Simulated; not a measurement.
# F6Ni2, RPBE +U with spin-orbit coupling: a self-consistent calculation at fixed positions

Program: an electronic-structure code (development build), plane waves with its own PAW datasets. The cell is a known structure type with other elements put in, at an estimated volume. It was generated, and needn't be a real material.

## Input

Lengths are in Å, energies in eV and positions fractional. Keys for the starting density, mixing and convergence are left out.

```yaml
crystal:
  lattice:
    - [2.301942, -4.448503, 0.0]
    - [2.301942, -1.628663, -4.139644]
    - [5.449329, 0.0, 0.0]
  atoms:
    - { symbol: F, position: [0.38, 0.75, 0.75] }
    - { symbol: F, position: [0.12, 0.38, 0.75] }
    - { symbol: F, position: [0.75, 0.12, 0.75] }
    - { symbol: F, position: [0.62, 0.25, 0.25] }
    - { symbol: F, position: [0.88, 0.62, 0.25] }
    - { symbol: F, position: [0.25, 0.88, 0.25] }
    - { symbol: Ni, position: [0.0, 0.0, 0.0], spin: 2, spin_axis: [1.0, 0.0, 0.0] }
    - { symbol: Ni, position: [0.5, 0.5, 0.5], spin: -2, spin_axis: [1.0, 0.0, 0.0] }
kpoints:
  mp_grid: { grid: [4, 4, 4], shift: [0.0, 0.0, 0.5] }
magnetization:
  noncollinear: true
  spin_orbit: true
scf:
  occupations: { method: fermi_dirac }
hamiltonian:
  pseudopotentials: { kind: paw_fr }
  xc: rpbe
  hubbard:
    projectors: all-electron-ortho-atomic
    sites: [{ species: Ni, l: d, u_eff: 3.09 }]
basis:
  ecutwfc: 420
```

## Result

- Free energy: -16546.2744 eV per cell, -2068.2843 eV per atom (its zero depends on the PAW datasets)
- Energy extrapolated to zero smearing: -16546.2269 eV per cell
- Valence electrons: 78
- k-points at the start of the run: 20
- Spin: spinor wavefunctions
- Total spin moment of the cell: about (0.0, -1.1, 1.7) μB

Electrons near each atom are the smooth valence density's integral over a sphere (radii in Å: F 0.96, Ni 1.38). The spheres may overlap, only waves up to 11 Å⁻¹ are summed, and the values aren't ionic charges. The spin moments are the program's own, under a smooth weight round each atom that overlaps its neighbours', so an atom can show some of a neighbour's spin and they needn't add up to the total.

| Atom | Electrons | Spin moment (x, y, z), μB |
|---|---|---|
| F 1 | 6.65 | 0.00, -0.01, 0.02 |
| F 2 | 6.65 | 0.00, -0.01, 0.02 |
| F 3 | 6.65 | 0.00, -0.01, 0.02 |
| F 4 | 6.65 | 0.00, -0.01, 0.02 |
| F 5 | 6.65 | 0.00, -0.01, 0.02 |
| F 6 | 6.65 | 0.00, -0.01, 0.02 |
| Ni 7 | 17.72 | 0.04, -0.70, 0.92 |
| Ni 8 | 17.72 | -0.04, -0.60, 0.99 |

Eigenvalues of the Hubbard occupation matrices (spin and orbital together):

- Ni 7 3d: 0.21 0.21 0.82 0.82 0.99 0.99 1.00 1.00 1.00 1.00
- Ni 8 3d: 0.21 0.21 0.82 0.82 0.99 0.99 1.00 1.00 1.00 1.00

Long-wave Fourier components of the smooth valence density, as its integral over the cell times exp(-iG·r), in electrons:

| h k l | d, Å | Re | Im |
|---|---|---|---|
| 1 1 0 | 3.677 | 33.0 | 0.00 |
| 0 1 1 | 3.677 | 33.0 | 0.00 |
| 1 0 1 | 3.677 | 33.0 | 0.00 |
| 0 1 -1 | 2.707 | 21.4 | 0.00 |
| 1 0 -1 | 2.707 | 21.4 | 0.00 |
| 1 1 2 | 2.707 | 21.4 | 0.00 |
| 1 -1 0 | 2.504 | 10.4 | 0.00 |
| 2 1 1 | 2.504 | 10.4 | 0.00 |
| 1 2 1 | 2.504 | 10.4 | 0.00 |
| 0 0 2 | 2.309 | -4.12 | 0.00 |
| 1 -1 1 | 2.202 | -21.4 | 0.00 |
| 1 -1 -1 | 2.202 | 21.4 | 0.00 |
| 1 2 0 | 2.202 | 21.4 | 0.00 |
| 2 1 0 | 2.202 | -21.4 | 0.00 |

This state isn't known to be the ground state.
